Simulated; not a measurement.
# F3O, a composed functional: a self-consistent calculation at fixed positions

Program: an electronic-structure code (development build), plane waves with its own PAW datasets. The cell is a crystal's, with a point defect. It was generated, and needn't be a real material.

## Input

Lengths are in Å, energies in eV and positions fractional. Keys for the starting density, mixing and convergence are left out.

```yaml
crystal:
  lattice:
    - [-1.815764, 3.454003, 1.875297]
    - [1.800342, -1.587825, 3.456819]
    - [1.874621, 1.737565, 0.03773]
  atoms:
    - { symbol: F, position: [0.948586, 0.990914, 0.05599] }
    - { symbol: F, position: [0.032572, 0.48242, 0.495633] }
    - { symbol: O, position: [0.51899, 0.780681, 0.704202] }
    - { symbol: F, position: [0.500997, 0.255989, 0.265417] }
kpoints:
  mp_grid: { grid: [4, 4, 7], shift: [0.0, 0.0, 0.0] }
magnetization:
  spin_polarized: false
scf:
  occupations: { method: fermi_dirac }
  lower_state_search: "off"
hamiltonian:
  pseudopotentials: { kind: paw }
  xc:
    exchange: { pbe: { weight: 1.0, kappa: 0.66, mu: 0.2054 } }
    correlation: lyp
basis:
  ecutwfc: 420
```

## Result

- Free energy: -2972.0782 eV per cell, -743.0196 eV per atom (its zero depends on the PAW datasets)
- Energy extrapolated to zero smearing: -2971.9211 eV per cell
- Valence electrons: 27
- k-points at the start of the run: 58
- Spin: not polarised

Electrons near each atom are the smooth valence density's integral over a sphere (radii in Å: F 0.96, O 0.95). The spheres may overlap, only waves up to 11 Å⁻¹ are summed, and the values aren't ionic charges.

| Atom | Electrons |
|---|---|
| F 1 | 6.29 |
| F 2 | 6.29 |
| O 3 | 4.91 |
| F 4 | 6.30 |

Long-wave Fourier components of the smooth valence density, as its integral over the cell times exp(-iG·r), in electrons:

| h k l | d, Å | Re | Im |
|---|---|---|---|
| 1 0 0 | 4.157 | 0.79 | 1.29 |
| 0 1 0 | 4.153 | 0.71 | -1.60 |
| 1 -1 0 | 3.179 | -0.08 | 1.87 |
| 1 1 0 | 2.744 | -1.29 | 3.67 |
| 0 0 1 | 2.468 | -1.72 | -3.00 |
| 1 0 1 | 2.405 | 1.10 | 1.85 |
| 0 1 1 | 2.225 | 0.97 | -0.38 |
| 1 1 1 | 2.096 | 14.9 | -0.79 |
| 2 0 0 | 2.078 | 13.7 | 0.09 |
| 0 2 0 | 2.077 | 1.16 | 2.73 |
| 1 -1 1 | 2.067 | 1.09 | -2.23 |
| 0 1 -1 | 2.031 | 13.9 | 0.80 |
| 2 -1 0 | 1.978 | -0.37 | 5.11 |
| 1 -2 0 | 1.977 | 13.6 | 0.19 |

This state isn't known to be the ground state.
